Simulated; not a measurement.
# Ga2Eu, r2SCAN: a self-consistent calculation at fixed positions

Program: an electronic-structure code (development build), plane waves with its own PAW datasets. The cell matches entry 1524294 of the Crystallography Open Database, at 0.972 times its volume per atom.

## Input

Lengths are in Å, energies in eV and positions fractional. Keys for the starting density, mixing and convergence are left out.

```yaml
crystal:
  lattice:
    - [4.30383116, 0.0, 0.0]
    - [-2.15191558, 3.72722674, 0.0]
    - [0.0, 0.0, 4.47717304]
  atoms:
    - { symbol: Ga, position: [0.3333, 0.6667, 0.5] }
    - { symbol: Ga, position: [0.6666, 0.3333, 0.5] }
    - { symbol: Eu, position: [0.0, 0.0, 0.0] }
kpoints:
  mp_grid: { grid: [5, 5, 4], shift: [0.0, 0.0, 0.0] }
magnetization:
  spin_polarized: false
scf:
  occupations: { method: gaussian, width: 0.0108 }
  lower_state_search: standard
hamiltonian:
  pseudopotentials: { kind: paw }
  xc: r2scan
basis:
  ecutwfc: 500
```

## Result

- Free energy: -16355.2241 eV per cell, -5451.7414 eV per atom (its zero depends on the PAW datasets)
- Energy extrapolated to zero smearing: -16355.2240 eV per cell
- Valence electrons: 43
- k-points at the start of the run: 27
- Spin: not polarised

Electrons near each atom are the smooth valence density's integral over a sphere (radii in Å: Ga 1.40, Eu 1.40). The spheres may overlap, only waves up to 11 Å⁻¹ are summed, and the values aren't ionic charges.

| Atom | Electrons |
|---|---|
| Ga 1 | 12.20 |
| Ga 2 | 12.20 |
| Eu 3 | 14.61 |

Long-wave Fourier components of the smooth valence density, as its integral over the cell times exp(-iG·r), in electrons:

| h k l | d, Å | Re | Im |
|---|---|---|---|
| 0 0 1 | 4.477 | -9.08 | 0.00 |
| 1 0 0 | 3.727 | 1.12 | 0.00 |
| 1 -1 0 | 3.727 | 1.12 | 0.00 |
| 0 1 0 | 3.727 | 1.12 | 0.00 |
| 1 0 1 | 2.865 | 18.0 | 0.00 |
| 1 0 -1 | 2.865 | 18.0 | 0.00 |
| 1 -1 1 | 2.865 | 18.0 | 0.00 |
| 1 -1 -1 | 2.865 | 18.0 | 0.00 |
| 0 1 1 | 2.865 | 18.0 | 0.00 |
| 0 1 -1 | 2.865 | 18.0 | 0.00 |
| 0 0 2 | 2.239 | 21.9 | 0.00 |
| 2 -1 0 | 2.152 | 21.2 | 0.01 |
| 1 1 0 | 2.152 | 21.2 | 0.00 |
| 1 -2 0 | 2.152 | 21.2 | 0.00 |

This state isn't known to be the ground state.
